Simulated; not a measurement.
# F3BiIn3Ho, PBE: a self-consistent calculation at fixed positions

Program: an electronic-structure code (development build), plane waves with its own PAW datasets. The cell is a stack of two films. It was generated, and needn't be a real material.

## Input

Lengths are in Å, energies in eV and positions fractional. Keys for the starting density, mixing and convergence are left out.

```yaml
crystal:
  lattice:
    - [4.283117, -0.058811, 0.018749]
    - [-0.058811, 4.370575, 0.059742]
    - [0.036005, 0.114726, 7.993187]
  atoms:
    - { symbol: F, position: [0.788873, 0.948333, 0.093234] }
    - { symbol: F, position: [0.274282, 0.461144, 0.079658] }
    - { symbol: Bi, position: [0.775046, 0.466197, 0.236897] }
    - { symbol: F, position: [0.284528, 0.999118, 0.243789] }
    - { symbol: In, position: [0.621033, 0.521792, 0.544028] }
    - { symbol: In, position: [0.162877, 0.011785, 0.531148] }
    - { symbol: In, position: [0.159678, 0.495517, 0.84323] }
    - { symbol: Ho, position: [0.648806, 0.014755, 0.846412] }
kpoints:
  mp_grid: { grid: [4, 4, 3], shift: [0.0, 0.0, 0.5] }
magnetization:
  spin_polarized: false
scf:
  occupations: { method: fermi_dirac }
  lower_state_search: "off"
hamiltonian:
  pseudopotentials: { kind: paw }
  xc: pbe
basis:
  ecutwfc: 420
```

## Result

- Free energy: -42931.1421 eV per cell, -5366.3928 eV per atom (its zero depends on the PAW datasets)
- Energy extrapolated to zero smearing: -42930.7790 eV per cell
- Valence electrons: 96
- k-points at the start of the run: 26
- Spin: not polarised

Electrons near each atom are the smooth valence density's integral over a sphere (radii in Å: F 0.96, Bi 1.40, In 1.40, Ho 1.40). The spheres may overlap, only waves up to 11 Å⁻¹ are summed, and the values aren't ionic charges.

| Atom | Electrons |
|---|---|
| F 1 | 6.73 |
| F 2 | 6.74 |
| Bi 3 | 12.68 |
| F 4 | 6.64 |
| In 5 | 11.70 |
| In 6 | 11.44 |
| In 7 | 11.76 |
| Ho 8 | 19.13 |

Long-wave Fourier components of the smooth valence density, as its integral over the cell times exp(-iG·r), in electrons:

| h k l | d, Å | Re | Im |
|---|---|---|---|
| 0 0 1 | 7.991 | 7.49 | 4.25 |
| 0 1 0 | 4.368 | 2.60 | -2.93 |
| 1 0 0 | 4.282 | -5.70 | 7.65 |
| 0 0 2 | 3.995 | -3.27 | 2.09 |
| 0 1 1 | 3.879 | 2.36 | 6.30 |
| 1 0 1 | 3.789 | -0.57 | -0.30 |
| 0 1 -1 | 3.788 | 3.23 | -8.85 |
| 1 0 -1 | 3.759 | -0.04 | 9.59 |
| 1 -1 0 | 3.100 | -1.46 | 2.87 |
| 1 1 0 | 3.017 | -4.75 | 2.77 |
| 0 1 2 | 2.990 | 1.84 | 9.60 |
| 1 0 2 | 2.935 | -2.68 | -8.71 |
| 0 1 -2 | 2.908 | -2.08 | -4.66 |
| 1 0 -2 | 2.908 | 3.42 | -2.54 |

This state isn't known to be the ground state.
